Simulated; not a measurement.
# Cl6HfAu4, a composed functional: a self-consistent calculation at fixed positions

Program: an electronic-structure code (development build), plane waves with its own PAW datasets. The cell is a known structure type with other elements put in, then strained and with its atoms displaced. It was generated, and needn't be a real material.

## Input

Lengths are in Å, energies in eV and positions fractional. Keys for the starting density, mixing and convergence are left out.

```yaml
crystal:
  lattice:
    - [6.187368, -0.038065, -0.02388]
    - [0.533779, 6.209153, -0.073722]
    - [1.738795, 1.748206, 6.757554]
  atoms:
    - { symbol: Cl, position: [0.117844, 0.64815, 0.114113] }
    - { symbol: Cl, position: [0.876869, 0.348375, 0.889327] }
    - { symbol: Hf, position: [0.99397, 0.995705, 0.003745] }
    - { symbol: Cl, position: [0.219432, 0.022483, 0.689537] }
    - { symbol: Cl, position: [0.785445, 0.975292, 0.302186] }
    - { symbol: Cl, position: [0.277476, 0.125769, 0.088292] }
    - { symbol: Cl, position: [0.735151, 0.873831, 0.906393] }
    - { symbol: Au, position: [0.501291, 0.432483, 0.294647] }
    - { symbol: Au, position: [0.498327, 0.583238, 0.717302] }
    - { symbol: Au, position: [0.267082, 0.672776, 0.465739] }
    - { symbol: Au, position: [0.724223, 0.31231, 0.538186] }
kpoints:
  mp_grid: { grid: [3, 3, 3], shift: [0.5, 0.5, 0.5] }
magnetization:
  spin_polarized: false
scf:
  occupations: { method: fermi_dirac, width: 0.134 }
  lower_state_search: "off"
hamiltonian:
  pseudopotentials: { kind: paw }
  xc: { exchange: { rpbe: 0.23, pbe: 0.77 }, correlation: pbe }
basis:
  ecutwfc: 420
```

## Result

- Free energy: -74819.7034 eV per cell, -6801.7912 eV per atom (its zero depends on the PAW datasets)
- Energy extrapolated to zero smearing: -74819.6966 eV per cell
- Valence electrons: 144
- k-points at the start of the run: 14
- Spin: not polarised

Electrons near each atom are the smooth valence density's integral over a sphere (radii in Å: Cl 1.28, Hf 1.40, Au 1.40). The spheres may overlap, only waves up to 11 Å⁻¹ are summed, and the values aren't ionic charges.

| Atom | Electrons |
|---|---|
| Cl 1 | 6.34 |
| Cl 2 | 6.33 |
| Hf 3 | 24.95 |
| Cl 4 | 6.29 |
| Cl 5 | 6.37 |
| Cl 6 | 6.35 |
| Cl 7 | 6.44 |
| Au 8 | 17.91 |
| Au 9 | 17.76 |
| Au 10 | 17.86 |
| Au 11 | 17.81 |

Long-wave Fourier components of the smooth valence density, as its integral over the cell times exp(-iG·r), in electrons:

| h k l | d, Å | Re | Im |
|---|---|---|---|
| 0 0 1 | 6.784 | -2.60 | 0.13 |
| 0 1 0 | 6.030 | -7.61 | 1.40 |
| 1 0 0 | 6.011 | -5.37 | 0.82 |
| 0 1 1 | 5.166 | 35.6 | 1.31 |
| 1 0 1 | 5.103 | 30.6 | 0.24 |
| 1 1 1 | 4.345 | 8.21 | -0.71 |
| 1 1 0 | 4.303 | 69.0 | 2.46 |
| 1 -1 0 | 4.213 | 21.9 | 1.60 |
| 1 0 -1 | 4.068 | 41.5 | 2.35 |
| 0 1 -1 | 4.050 | 40.8 | 0.92 |
| 1 -1 -1 | 3.596 | 38.1 | 0.95 |
| 1 -1 1 | 3.562 | 26.2 | -1.24 |
| 0 0 2 | 3.392 | 17.7 | 0.01 |
| 0 1 2 | 3.317 | 19.9 | -4.58 |

This state isn't known to be the ground state.
